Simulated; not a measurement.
# Ni2La2S2O2, r2SCAN: a self-consistent calculation at fixed positions

Program: an electronic-structure code (development build), plane waves with its own PAW datasets. The cell is a known structure type with other elements put in, then strained and with its atoms displaced. It was generated, and needn't be a real material.

## Input

Lengths are in Å, energies in eV and positions fractional. Keys for the starting density, mixing and convergence are left out.

```yaml
crystal:
  lattice:
    - [3.88401, 0.085342, 0.104555]
    - [0.085342, 4.127258, -0.066372]
    - [0.226162, -0.143568, 8.464379]
  atoms:
    - { symbol: Ni, position: [0.259433, 0.758527, 0.489724] }
    - { symbol: Ni, position: [0.766453, 0.242888, 0.496778] }
    - { symbol: La, position: [0.27694, 0.254011, 0.141974] }
    - { symbol: La, position: [0.759211, 0.729091, 0.847659] }
    - { symbol: S, position: [0.253278, 0.234267, 0.66408] }
    - { symbol: S, position: [0.760897, 0.764713, 0.324196] }
    - { symbol: O, position: [0.241034, 0.75423, 0.996892] }
    - { symbol: O, position: [0.735841, 0.277901, 0.994547] }
kpoints:
  mp_grid: { grid: [5, 5, 2], shift: [0.5, 0.5, 0.5] }
magnetization:
  spin_polarized: true
  magnetic_field: 3.19
scf:
  occupations: { method: fermi_dirac }
hamiltonian:
  pseudopotentials: { kind: paw }
  xc: r2scan
basis:
  ecutwfc: 500
```

## Result

- Free energy: -27180.4299 eV per cell, -3397.5537 eV per atom (its zero depends on the PAW datasets)
- Energy extrapolated to zero smearing: -27180.3905 eV per cell
- Valence electrons: 82
- k-points at the start of the run: 25
- Spin: collinear
- Total spin moment of the cell: about 2.0 μB

Electrons near each atom are the smooth valence density's integral over a sphere (radii in Å: Ni 1.38, La 1.40, S 1.32, O 0.95). The spheres may overlap, only waves up to 11 Å⁻¹ are summed, and the values aren't ionic charges. The spin moments are the program's own, from other spheres that don't overlap.

| Atom | Electrons | Spin moment, μB |
|---|---|---|
| Ni 1 | 17.45 | 0.94 |
| Ni 2 | 17.44 | 0.94 |
| La 3 | 8.34 | 0.00 |
| La 4 | 8.30 | 0.00 |
| S 5 | 5.42 | 0.11 |
| S 6 | 5.43 | 0.11 |
| O 7 | 5.76 | 0.00 |
| O 8 | 5.80 | 0.00 |

Long-wave Fourier components of the smooth valence density, as its integral over the cell times exp(-iG·r), in electrons:

| h k l | d, Å | Re | Im |
|---|---|---|---|
| 0 0 1 | 8.451 | -16.7 | -0.98 |
| 0 0 2 | 4.226 | 33.7 | 2.64 |
| 0 1 0 | 4.122 | 0.51 | 0.03 |
| 1 0 0 | 3.877 | 0.06 | -0.02 |
| 0 1 -1 | 3.757 | -1.29 | 0.61 |
| 0 1 1 | 3.655 | -4.71 | -0.52 |
| 1 0 1 | 3.599 | -4.32 | 0.67 |
| 1 0 -1 | 3.453 | 1.68 | -0.66 |
| 0 1 -2 | 3.004 | 13.8 | -0.50 |
| 1 0 2 | 2.938 | -10.2 | 0.19 |
| 0 1 2 | 2.901 | -11.9 | -1.12 |
| 1 1 0 | 2.888 | 23.2 | -1.90 |
| 0 0 3 | 2.817 | -19.4 | -2.77 |
| 1 0 -2 | 2.782 | 9.83 | -1.55 |

This state isn't known to be the ground state.
